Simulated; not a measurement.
# Si2Os2Ho, r2SCAN +U: a self-consistent calculation at fixed positions

Program: an electronic-structure code (development build), plane waves with its own PAW datasets. The cell is strained, with displaced atoms. It was generated, and needn't be a real material.

## Input

Lengths are in Å, energies in eV and positions fractional. Keys for the starting density, mixing and convergence are left out.

```yaml
crystal:
  lattice:
    - [0.000278, 4.044242, 0.000664]
    - [4.039857, 0.000278, 0.001149]
    - [2.018722, 2.021483, -4.739681]
  atoms:
    - { symbol: Si, position: [0.360036, 0.405969, 0.227983] }
    - { symbol: Si, position: [0.62828, 0.629823, 0.783087] }
    - { symbol: Os, position: [0.709671, 0.228318, 0.555409] }
    - { symbol: Os, position: [0.203695, 0.726334, 0.497796] }
    - { symbol: Ho, position: [0.067728, 0.003965, 0.998875] }
kpoints:
  mp_grid: { grid: [5, 5, 4], shift: [0.0, 0.5, 0.0] }
magnetization:
  spin_polarized: true
scf:
  occupations: { method: fermi_dirac, width: 0.0397 }
hamiltonian:
  pseudopotentials: { kind: paw }
  xc: r2scan
  hubbard:
    projectors: all-electron-ortho-atomic
    sites:
      - { species: Ho, l: f, u_eff: 5.36 }
      - { species: Os, l: d, u_eff: 1.76 }
basis:
  ecutwfc: 500
```

## Result

- Free energy: -35403.3641 eV per cell, -7080.6728 eV per atom (its zero depends on the PAW datasets)
- Energy extrapolated to zero smearing: -35403.3568 eV per cell
- Valence electrons: 61
- k-points at the start of the run: 51
- Spin: collinear
- Total spin moment of the cell: about 4.1 μB

Electrons near each atom are the smooth valence density's integral over a sphere (radii in Å: Si 1.40, Os 1.40, Ho 1.40). The spheres may overlap, only waves up to 11 Å⁻¹ are summed, and the values aren't ionic charges. The spin moments are the program's own, from other spheres that don't overlap.

| Atom | Electrons | Spin moment, μB |
|---|---|---|
| Si 1 | 4.28 | 0.00 |
| Si 2 | 4.71 | 0.00 |
| Os 3 | 15.35 | 0.00 |
| Os 4 | 15.37 | 0.00 |
| Ho 5 | 18.97 | 4.04 |

Long-wave Fourier components of the smooth valence density, as its integral over the cell times exp(-iG·r), in electrons:

| h k l | d, Å | Re | Im |
|---|---|---|---|
| 0 0 1 | 4.741 | -6.73 | 4.28 |
| 1 0 0 | 3.720 | 11.9 | -6.33 |
| 1 0 1 | 3.720 | 6.49 | -6.75 |
| 0 1 0 | 3.717 | 12.5 | -0.08 |
| 0 1 1 | 3.716 | 16.7 | 0.02 |
| 1 1 1 | 2.858 | -2.93 | -10.1 |
| 1 -1 0 | 2.858 | -3.48 | -7.03 |
| 1 0 -1 | 2.491 | 13.3 | -3.77 |
| 0 1 -1 | 2.490 | 9.62 | -1.21 |
| 1 0 2 | 2.490 | 16.5 | -4.99 |
| 0 1 2 | 2.489 | 6.84 | 0.77 |
| 1 1 0 | 2.449 | 23.3 | 0.85 |
| 1 -1 1 | 2.448 | 24.9 | -4.84 |
| 1 -1 -1 | 2.447 | 23.9 | -0.40 |

This state isn't known to be the ground state. An open f shell has many self-consistent states, and a run often ends in a higher one.
